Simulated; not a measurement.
# Ir2Nb2, PBE: a self-consistent calculation at fixed positions

Program: an electronic-structure code (development build), plane waves with its own PAW datasets. The cell is a known structure type with other elements put in, at an estimated volume. It was generated, and needn't be a real material.

## Input

Lengths are in Å, energies in eV and positions fractional. Keys for the starting density, mixing and convergence are left out.

```yaml
crystal:
  lattice:
    - [4.117421, 0.0, 0.0]
    - [0.0, 4.117421, 0.0]
    - [0.0, 0.0, 3.837811]
  atoms:
    - { symbol: Ir, position: [0.5, 0.5, 0.0] }
    - { symbol: Ir, position: [0.0, 0.0, 0.0] }
    - { symbol: Nb, position: [0.0, 0.5, 0.5] }
    - { symbol: Nb, position: [0.5, 0.0, 0.5] }
kpoints:
  mp_grid: { grid: [5, 5, 5], shift: [0.5, 0.5, 0.0] }
magnetization:
  spin_polarized: false
scf:
  occupations: { method: fermi_dirac, width: 0.0219 }
  lower_state_search: "off"
hamiltonian:
  pseudopotentials: { kind: paw }
  xc: pbe
basis:
  ecutwfc: 420
```

## Result

- Free energy: -32977.3460 eV per cell, -8244.3365 eV per atom (its zero depends on the PAW datasets)
- Energy extrapolated to zero smearing: -32977.3433 eV per cell
- Valence electrons: 60
- k-points at the start of the run: 18
- Spin: not polarised

Electrons near each atom are the smooth valence density's integral over a sphere (radii in Å: Ir 1.40, Nb 1.40). The spheres may overlap, only waves up to 11 Å⁻¹ are summed, and the values aren't ionic charges.

| Atom | Electrons |
|---|---|
| Ir 1 | 16.09 |
| Ir 2 | 16.09 |
| Nb 3 | 11.46 |
| Nb 4 | 11.46 |

Long-wave Fourier components of the smooth valence density, as its integral over the cell times exp(-iG·r), in electrons:

| h k l | d, Å | Re | Im |
|---|---|---|---|
| 0 0 1 | 3.838 | 7.16 | 0.00 |
| 1 1 0 | 2.912 | 6.25 | 0.00 |
| 1 -1 0 | 2.912 | 6.25 | 0.00 |
| 1 1 1 | 2.320 | 24.0 | 0.00 |
| 1 1 -1 | 2.320 | 24.0 | 0.00 |
| 1 -1 1 | 2.320 | 24.0 | 0.00 |
| 1 -1 -1 | 2.320 | 24.0 | 0.00 |
| 0 2 0 | 2.059 | 19.6 | 0.00 |
| 2 0 0 | 2.059 | 19.6 | 0.00 |
| 0 0 2 | 1.919 | 17.2 | 0.00 |
| 0 2 1 | 1.814 | 3.29 | 0.00 |
| 0 2 -1 | 1.814 | 3.29 | 0.00 |
| 2 0 1 | 1.814 | 3.29 | 0.00 |
| 2 0 -1 | 1.814 | 3.29 | 0.00 |

This state isn't known to be the ground state.
